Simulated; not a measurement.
# VCl2O2, a composed functional: a self-consistent calculation at fixed positions

Program: an electronic-structure code (development build), plane waves with its own PAW datasets. The cell is a crystal's, with a point defect. It was generated, and needn't be a real material.

## Input

Lengths are in Å, energies in eV and positions fractional. Keys for the starting density, mixing and convergence are left out.

```yaml
crystal:
  lattice:
    - [3.849323, -0.056841, 0.034582]
    - [-0.049623, 3.297212, -0.015284]
    - [0.072367, -0.036636, 7.530626]
  atoms:
    - { symbol: V, position: [0.040236, 0.490063, 0.120477] }
    - { symbol: Cl, position: [0.996282, 0.050814, 0.361527] }
    - { symbol: Cl, position: [0.545749, 0.440565, 0.65958] }
    - { symbol: O, position: [0.011634, 0.01284, 0.956945] }
    - { symbol: O, position: [0.494683, 0.495569, 0.060708] }
kpoints:
  mp_grid: { grid: [3, 4, 2], shift: [0, 0, 0] }
magnetization:
  spin_polarized: false
scf:
  occupations: { method: fermi_dirac }
hamiltonian:
  pseudopotentials: { kind: paw }
  xc:
    exchange: pbe
    correlation: pbe
    exx: { coeff: 0.44, omega: 0.172 }
basis:
  ecutwfc: 420
```

## Result

The hybrid ran on the mesh above. Its free energy and density were then corrected to a 5×6×3 mesh, by adding the change that a PBE run showed between the two meshes.

- Free energy: -6202.2358 eV per cell, -1240.4472 eV per atom (its zero depends on the PAW datasets)
- Valence electrons: 39
- k-points at the start of the run: 14
- Spin: not polarised

Electrons near each atom are the smooth valence density's integral over a sphere (radii in Å: V 1.40, Cl 1.28, O 0.95). The spheres may overlap, only waves up to 11 Å⁻¹ are summed, and the values aren't ionic charges.

| Atom | Electrons |
|---|---|
| V 1 | 12.36 |
| Cl 2 | 6.20 |
| Cl 3 | 5.85 |
| O 4 | 5.48 |
| O 5 | 5.58 |

Long-wave Fourier components of the smooth valence density, as its integral over the cell times exp(-iG·r), in electrons:

| h k l | d, Å | Re | Im |
|---|---|---|---|
| 0 0 1 | 7.529 | 12.0 | -8.05 |
| 1 0 0 | 3.848 | 9.07 | -1.54 |
| 0 0 2 | 3.765 | 5.78 | -9.61 |
| 1 0 1 | 3.452 | 3.34 | -11.9 |
| 1 0 -1 | 3.401 | 8.07 | 6.23 |
| 0 1 0 | 3.296 | -8.28 | -3.76 |
| 0 1 -1 | 3.030 | -5.84 | -2.45 |
| 0 1 1 | 3.009 | -6.02 | 3.55 |
| 1 0 2 | 2.716 | 0.26 | 2.25 |
| 1 0 -2 | 2.667 | 2.64 | -3.81 |
| 1 -1 0 | 2.541 | 5.76 | 1.55 |
| 0 0 3 | 2.510 | 4.36 | -7.02 |
| 0 1 -2 | 2.491 | 1.00 | -15.8 |
| 0 1 2 | 2.469 | 0.26 | 15.9 |

This state isn't known to be the ground state.
